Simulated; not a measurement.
# B2Ag2Sr, PBE: a self-consistent calculation at fixed positions

Program: an electronic-structure code (development build), plane waves with its own PAW datasets. The cell is disordered. It was generated, and needn't be a real material.

## Input

Lengths are in Å, energies in eV and positions fractional. Keys for the starting density, mixing and convergence are left out.

```yaml
crystal:
  lattice:
    - [4.936542, -0.079164, 0.440289]
    - [-0.575899, 3.819342, -0.279062]
    - [-0.415697, -0.44359, 4.818483]
  atoms:
    - { symbol: B, position: [0.866723, 0.255976, 0.734566] }
    - { symbol: B, position: [0.478689, 0.393055, 0.905095] }
    - { symbol: Ag, position: [0.394039, 0.293298, 0.394745] }
    - { symbol: Ag, position: [0.240683, 0.818336, 0.762297] }
    - { symbol: Sr, position: [0.838013, 0.861442, 0.230934] }
kpoints:
  mp_grid: { grid: [4, 5, 4], shift: [0.5, 0.5, 0.0] }
magnetization:
  spin_polarized: false
scf:
  occupations: { method: fermi_dirac }
  lower_state_search: "off"
hamiltonian:
  pseudopotentials: { kind: paw }
  xc: pbe
basis:
  ecutwfc: 420
```

## Result

- Free energy: -19032.9488 eV per cell, -3806.5898 eV per atom (its zero depends on the PAW datasets)
- Energy extrapolated to zero smearing: -19032.9082 eV per cell
- Valence electrons: 54
- k-points at the start of the run: 40
- Spin: not polarised

Electrons near each atom are the smooth valence density's integral over a sphere (radii in Å: B 1.15, Ag 1.40, Sr 1.40). The spheres may overlap, only waves up to 11 Å⁻¹ are summed, and the values aren't ionic charges.

| Atom | Electrons |
|---|---|
| B 1 | 2.26 |
| B 2 | 2.42 |
| Ag 3 | 18.13 |
| Ag 4 | 18.15 |
| Sr 5 | 8.17 |

Long-wave Fourier components of the smooth valence density, as its integral over the cell times exp(-iG·r), in electrons:

| h k l | d, Å | Re | Im |
|---|---|---|---|
| 1 0 0 | 4.883 | -8.71 | -18.5 |
| 0 0 1 | 4.801 | -8.90 | 2.60 |
| 0 1 0 | 3.773 | 4.44 | 0.79 |
| 1 0 -1 | 3.461 | -4.46 | 1.03 |
| 1 0 1 | 3.387 | 19.2 | 10.7 |
| 1 -1 0 | 3.269 | 4.21 | -13.2 |
| 0 1 -1 | 3.210 | 16.7 | 7.05 |
| 1 -1 1 | 2.861 | -5.63 | -16.6 |
| 0 1 1 | 2.771 | -10.7 | 13.5 |
| 1 1 0 | 2.765 | 6.80 | 10.6 |
| 1 -1 -1 | 2.567 | -7.96 | 23.5 |
| 1 1 -1 | 2.534 | -9.47 | -22.1 |
| 2 0 0 | 2.442 | -8.83 | 13.2 |
| 0 0 2 | 2.401 | -11.3 | 11.4 |

This state isn't known to be the ground state.
